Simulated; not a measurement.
# ErF4Bi2Cl, PBE +U: a self-consistent calculation at fixed positions

Program: an electronic-structure code (development build), plane waves with its own PAW datasets. The cell is a known structure type with other elements put in, at an estimated volume. It was generated, and needn't be a real material.

## Input

Lengths are in Å, energies in eV and positions fractional. Keys for the starting density, mixing and convergence are left out.

```yaml
crystal:
  lattice:
    - [3.946183, 0.0, 0.0]
    - [0.0, 3.946183, 0.0]
    - [0.0, 0.0, 9.119377]
  atoms:
    - { symbol: Er, position: [0.0, 0.0, 0.0] }
    - { symbol: F, position: [0.5, 0.0, 0.848] }
    - { symbol: F, position: [0.0, 0.5, 0.848] }
    - { symbol: F, position: [0.5, 0.0, 0.152] }
    - { symbol: F, position: [0.0, 0.5, 0.152] }
    - { symbol: Bi, position: [0.5, 0.5, 0.7196] }
    - { symbol: Bi, position: [0.5, 0.5, 0.2804] }
    - { symbol: Cl, position: [0.0, 0.0, 0.5] }
kpoints:
  mp_grid: { grid: [5, 5, 2], shift: [0.0, 0.0, 0.5] }
magnetization:
  spin_polarized: false
scf:
  occupations: { method: methfessel_paxton, width: 0.0118 }
hamiltonian:
  pseudopotentials: { kind: paw }
  xc: pbe
  hubbard:
    projectors: all-electron-ortho-atomic
    sites: [{ species: Er, l: f, u: 4.02, j: 0.85 }]
basis:
  ecutwfc: 420
```

## Result

- Free energy: -41192.6154 eV per cell, -5149.0769 eV per atom (its zero depends on the PAW datasets)
- Energy extrapolated to zero smearing: -41192.6154 eV per cell
- Valence electrons: 87
- k-points at the start of the run: 6
- Spin: not polarised

Electrons near each atom are the smooth valence density's integral over a sphere (radii in Å: Er 1.40, F 0.96, Bi 1.40, Cl 1.28). The spheres may overlap, only waves up to 11 Å⁻¹ are summed, and the values aren't ionic charges.

| Atom | Electrons |
|---|---|
| Er 1 | 20.10 |
| F 2 | 6.75 |
| F 3 | 6.75 |
| F 4 | 6.75 |
| F 5 | 6.75 |
| Bi 6 | 12.70 |
| Bi 7 | 12.70 |
| Cl 8 | 6.10 |

Eigenvalues of the Hubbard occupation matrices (for one spin):

- Er 1 4f: 0.01 0.98 0.98 0.99 1.00 1.00 1.00

Long-wave Fourier components of the smooth valence density, as its integral over the cell times exp(-iG·r), in electrons:

| h k l | d, Å | Re | Im |
|---|---|---|---|
| 0 0 1 | 9.119 | 24.6 | 0.00 |
| 0 0 2 | 4.560 | -5.24 | 0.00 |
| 0 1 0 | 3.946 | 1.70 | 0.00 |
| 1 0 0 | 3.946 | 1.70 | 0.00 |
| 0 1 1 | 3.622 | 15.4 | 0.00 |
| 0 1 -1 | 3.622 | 15.4 | 0.00 |
| 1 0 1 | 3.622 | 15.4 | 0.00 |
| 1 0 -1 | 3.622 | 15.4 | 0.00 |
| 0 0 3 | 3.040 | -1.22 | 0.00 |
| 0 1 2 | 2.984 | 32.6 | 0.00 |
| 0 1 -2 | 2.984 | 32.6 | 0.00 |
| 1 0 2 | 2.984 | 32.6 | 0.00 |
| 1 0 -2 | 2.984 | 32.6 | 0.00 |
| 1 1 0 | 2.790 | 10.7 | 0.00 |

This state isn't known to be the ground state.
